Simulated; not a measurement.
# La9P9Cd3Tl3S6, r2SCAN: a self-consistent calculation at fixed positions

Program: an electronic-structure code (development build), plane waves with its own PAW datasets. The cell is a stack of two films. It was generated, and needn't be a real material.

## Input

Lengths are in Å, energies in eV and positions fractional. Keys for the starting density, mixing and convergence are left out.

```yaml
crystal:
  lattice:
    - [3.928716, 0.019946, -0.040467]
    - [0.032388, 6.599668, 0.126395]
    - [-0.300099, 0.577239, 28.865393]
  atoms:
    - { symbol: La, position: [0.707129, 0.684149, 0.039869] }
    - { symbol: La, position: [0.275722, 0.195807, 0.121179] }
    - { symbol: La, position: [0.781574, 0.703257, 0.182009] }
    - { symbol: La, position: [0.33636, 0.191404, 0.250536] }
    - { symbol: La, position: [0.763276, 0.71723, 0.334109] }
    - { symbol: La, position: [0.265556, 0.160724, 0.408008] }
    - { symbol: La, position: [0.794479, 0.665163, 0.479996] }
    - { symbol: La, position: [0.267936, 0.21002, 0.561241] }
    - { symbol: La, position: [0.825657, 0.669032, 0.627704] }
    - { symbol: P, position: [0.814595, 0.194696, 0.042026] }
    - { symbol: P, position: [0.256808, 0.701146, 0.115851] }
    - { symbol: P, position: [0.713973, 0.15147, 0.187706] }
    - { symbol: P, position: [0.176769, 0.690657, 0.255129] }
    - { symbol: P, position: [0.774595, 0.195773, 0.332739] }
    - { symbol: P, position: [0.225569, 0.669973, 0.409668] }
    - { symbol: P, position: [0.81006, 0.137721, 0.479114] }
    - { symbol: P, position: [0.37536, 0.730487, 0.552989] }
    - { symbol: P, position: [0.787193, 0.231478, 0.621123] }
    - { symbol: Cd, position: [0.68636, 0.604546, 0.716634] }
    - { symbol: Cd, position: [0.192207, 0.609064, 0.831935] }
    - { symbol: Cd, position: [0.706402, 0.59664, 0.931947] }
    - { symbol: Tl, position: [0.718804, 0.105317, 0.712914] }
    - { symbol: Tl, position: [0.151816, 0.170157, 0.826242] }
    - { symbol: Tl, position: [0.665761, 0.118904, 0.943738] }
    - { symbol: S, position: [0.246381, 0.846177, 0.766494] }
    - { symbol: S, position: [0.68238, 0.876237, 0.856126] }
    - { symbol: S, position: [0.217088, 0.887788, 0.961419] }
    - { symbol: S, position: [0.196398, 0.322064, 0.675538] }
    - { symbol: S, position: [0.741873, 0.360801, 0.782] }
    - { symbol: S, position: [0.228194, 0.352813, 0.9074] }
kpoints:
  mp_grid: { grid: [5, 3, 1], shift: [0.5, 0.5, 0.0] }
magnetization:
  spin_polarized: false
scf:
  occupations: { method: gaussian, width: 0.0498 }
  lower_state_search: "off"
hamiltonian:
  pseudopotentials: { kind: paw }
  xc: r2scan
basis:
  ecutwfc: 500
```

## Result

- Free energy: -127851.8645 eV per cell, -4261.7288 eV per atom (its zero depends on the PAW datasets)
- Energy extrapolated to zero smearing: -127851.8591 eV per cell
- Valence electrons: 279
- k-points at the start of the run: 8
- Spin: not polarised

Electrons near each atom are the smooth valence density's integral over a sphere (radii in Å: La 1.40, P 1.39, Cd 1.40, Tl 1.40, S 1.32). The spheres may overlap, only waves up to 11 Å⁻¹ are summed, and the values aren't ionic charges.

| Atom | Electrons |
|---|---|
| La 1 | 8.12 |
| La 2 | 8.27 |
| La 3 | 8.34 |
| La 4 | 8.35 |
| La 5 | 8.16 |
| La 6 | 8.21 |
| La 7 | 8.25 |
| La 8 | 8.30 |
| La 9 | 8.31 |
| P 10 | 4.27 |
| P 11 | 4.68 |
| P 12 | 5.01 |
| P 13 | 4.59 |
| P 14 | 4.50 |
| P 15 | 4.65 |
| P 16 | 4.54 |
| P 17 | 4.57 |
| P 18 | 4.81 |
| Cd 19 | 18.88 |
| Cd 20 | 18.72 |
| Cd 21 | 18.70 |
| Tl 22 | 11.40 |
| Tl 23 | 11.40 |
| Tl 24 | 11.42 |
| S 25 | 5.32 |
| S 26 | 5.27 |
| S 27 | 5.40 |
| S 28 | 5.39 |
| S 29 | 5.51 |
| S 30 | 5.41 |

Long-wave Fourier components of the smooth valence density, as its integral over the cell times exp(-iG·r), in electrons:

| h k l | d, Å | Re | Im |
|---|---|---|---|
| 0 0 1 | 28.844 | 22.6 | 47.5 |
| 0 0 2 | 14.422 | -19.0 | 20.9 |
| 0 0 3 | 9.615 | -6.75 | 3.64 |
| 0 0 4 | 7.211 | -2.43 | 21.6 |
| 0 1 0 | 6.596 | -19.3 | 12.1 |
| 0 1 1 | 6.485 | -10.5 | -14.1 |
| 0 1 -1 | 6.375 | -0.08 | 29.0 |
| 0 1 2 | 6.089 | -1.63 | -3.31 |
| 0 1 -2 | 5.911 | 13.8 | 5.62 |
| 0 0 5 | 5.769 | -10.1 | 12.5 |
| 0 1 3 | 5.541 | 2.76 | -1.33 |
| 0 1 -3 | 5.342 | -2.18 | 2.56 |
| 0 1 4 | 4.965 | 3.52 | 0.65 |
| 0 0 6 | 4.807 | -3.64 | 0.32 |

This state isn't known to be the ground state.
